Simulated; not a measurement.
# Rb4P6, PBE: a self-consistent calculation at fixed positions

Program: an electronic-structure code (development build), plane waves with its own PAW datasets. The cell is strained, with displaced atoms. It was generated, and needn't be a real material.

## Input

Lengths are in Å, energies in eV and positions fractional. Keys for the starting density, mixing and convergence are left out.

```yaml
crystal:
  lattice:
    - [-4.849339, 0.052603, 4.645878]
    - [4.829258, -0.047679, 4.62439]
    - [-0.086123, 7.227639, 4.639132]
  atoms:
    - { symbol: Rb, position: [0.716264, 0.308903, 0.993003] }
    - { symbol: Rb, position: [0.298164, 0.737073, 0.997611] }
    - { symbol: Rb, position: [0.76634, 0.248633, 0.496978] }
    - { symbol: Rb, position: [0.265688, 0.761617, 0.49853] }
    - { symbol: P, position: [0.124132, 0.133643, 0.131169] }
    - { symbol: P, position: [0.302135, 0.263253, 0.845965] }
    - { symbol: P, position: [0.885763, 0.841739, 0.849143] }
    - { symbol: P, position: [0.722259, 0.736125, 0.138697] }
    - { symbol: P, position: [0.86798, 0.873434, 0.294292] }
    - { symbol: P, position: [0.159571, 0.160931, 0.692302] }
kpoints:
  mp_grid: { grid: [3, 3, 3], shift: [0.5, 0.5, 0.0] }
magnetization:
  spin_polarized: false
scf:
  occupations: { method: fermi_dirac, width: 0.0177 }
  lower_state_search: "off"
hamiltonian:
  pseudopotentials: { kind: paw }
  xc: pbe
basis:
  ecutwfc: 420
```

## Result

- Free energy: -17607.4849 eV per cell, -1760.7485 eV per atom (its zero depends on the PAW datasets)
- Energy extrapolated to zero smearing: -17607.4849 eV per cell
- Valence electrons: 66
- k-points at the start of the run: 14
- Spin: not polarised

Electrons near each atom are the smooth valence density's integral over a sphere (radii in Å: Rb 1.40, P 1.39). The spheres may overlap, only waves up to 11 Å⁻¹ are summed, and the values aren't ionic charges.

| Atom | Electrons |
|---|---|
| Rb 1 | 7.47 |
| Rb 2 | 7.48 |
| Rb 3 | 7.46 |
| Rb 4 | 7.46 |
| P 5 | 4.98 |
| P 6 | 4.80 |
| P 7 | 4.64 |
| P 8 | 4.63 |
| P 9 | 4.72 |
| P 10 | 4.55 |

Long-wave Fourier components of the smooth valence density, as its integral over the cell times exp(-iG·r), in electrons:

| h k l | d, Å | Re | Im |
|---|---|---|---|
| 0 0 1 | 7.224 | 7.89 | 0.70 |
| 1 0 1 | 6.120 | 5.12 | -0.24 |
| 0 1 0 | 6.095 | 6.48 | 0.29 |
| 1 0 0 | 6.050 | 5.06 | -0.30 |
| 0 1 1 | 6.032 | 4.78 | 0.17 |
| 1 -1 0 | 4.838 | -3.65 | -1.37 |
| 1 1 1 | 4.635 | -4.80 | -1.97 |
| 1 -1 1 | 4.059 | 8.06 | -2.36 |
| 1 -1 -1 | 3.982 | 4.50 | -2.29 |
| 1 0 2 | 3.941 | -7.63 | -0.38 |
| 0 1 -1 | 3.932 | -7.37 | 1.61 |
| 1 1 2 | 3.903 | 13.7 | -3.16 |
| 1 1 0 | 3.899 | 14.2 | -2.87 |
| 1 0 -1 | 3.884 | -7.51 | 0.99 |

This state isn't known to be the ground state.
